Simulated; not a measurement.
# Pt4P8, LDA: a self-consistent calculation at fixed positions

Program: an electronic-structure code (development build), plane waves with its own PAW datasets. The cell is a slab in vacuum. It was generated, and needn't be a real material.

## Input

Lengths are in Å, energies in eV and positions fractional. Keys for the starting density, mixing and convergence are left out.

```yaml
crystal:
  lattice:
    - [5.867755, 0.0, 0.0]
    - [-0.063496, 5.858551, 0.0]
    - [0.0, 0.0, 16.434417]
  atoms:
    - { symbol: Pt, position: [0.014242, 0.002252, 0.269213] }
    - { symbol: Pt, position: [0.99679, 0.497508, 0.087019] }
    - { symbol: Pt, position: [0.505555, 0.002208, 0.091408] }
    - { symbol: Pt, position: [0.492567, 0.500759, 0.270381] }
    - { symbol: P, position: [0.390411, 0.391899, 0.050247] }
    - { symbol: P, position: [0.619014, 0.898769, 0.304348] }
    - { symbol: P, position: [0.1112, 0.600689, 0.232582] }
    - { symbol: P, position: [0.895581, 0.10903, 0.125182] }
    - { symbol: P, position: [0.60241, 0.607182, 0.125048] }
    - { symbol: P, position: [0.403435, 0.102179, 0.232929] }
    - { symbol: P, position: [0.89868, 0.392703, 0.305286] }
    - { symbol: P, position: [0.106202, 0.890987, 0.053183] }
kpoints:
  mp_grid: { grid: [3, 3, 1], shift: [0.0, 0.5, 0.0] }
magnetization:
  spin_polarized: false
scf:
  occupations: { method: fermi_dirac }
  lower_state_search: "off"
hamiltonian:
  pseudopotentials: { kind: paw }
  xc: lda
basis:
  ecutwfc: 420
```

## Result

- Free energy: -54788.6453 eV per cell, -4565.7204 eV per atom (its zero depends on the PAW datasets)
- Energy extrapolated to zero smearing: -54788.5728 eV per cell
- Valence electrons: 112
- k-points at the start of the run: 5
- Spin: not polarised

Electrons near each atom are the smooth valence density's integral over a sphere (radii in Å: Pt 1.40, P 1.39). The spheres may overlap, only waves up to 11 Å⁻¹ are summed, and the values aren't ionic charges.

| Atom | Electrons |
|---|---|
| Pt 1 | 17.05 |
| Pt 2 | 17.05 |
| Pt 3 | 17.07 |
| Pt 4 | 17.02 |
| P 5 | 4.55 |
| P 6 | 4.60 |
| P 7 | 4.74 |
| P 8 | 4.73 |
| P 9 | 4.67 |
| P 10 | 4.79 |
| P 11 | 4.57 |
| P 12 | 4.56 |

Long-wave Fourier components of the smooth valence density, as the integral over the cell of the density times exp(-iG·r), in electrons:

| h k l | d, Å | Re | Im |
|---|---|---|---|
| 0 0 1 | 16.434 | 39.3 | -82.4 |
| 0 0 2 | 8.217 | -26.1 | -32.1 |
| 1 0 0 | 5.867 | 0.05 | -1.21 |
| 0 1 0 | 5.859 | 0.02 | -0.77 |
| 1 0 1 | 5.526 | 0.26 | -2.00 |
| 1 0 -1 | 5.526 | 0.22 | -2.60 |
| 0 1 1 | 5.518 | -0.68 | -0.80 |
| 0 1 -1 | 5.518 | 0.30 | 0.13 |
| 0 0 3 | 5.478 | 10.5 | -2.40 |
| 1 0 2 | 4.775 | -0.14 | -0.14 |
| 1 0 -2 | 4.775 | 1.56 | -0.63 |
| 0 1 2 | 4.770 | -1.14 | -0.55 |
| 0 1 -2 | 4.770 | -0.68 | 0.55 |
| 1 -1 0 | 4.168 | -0.21 | 0.40 |

This state isn't known to be the ground state.
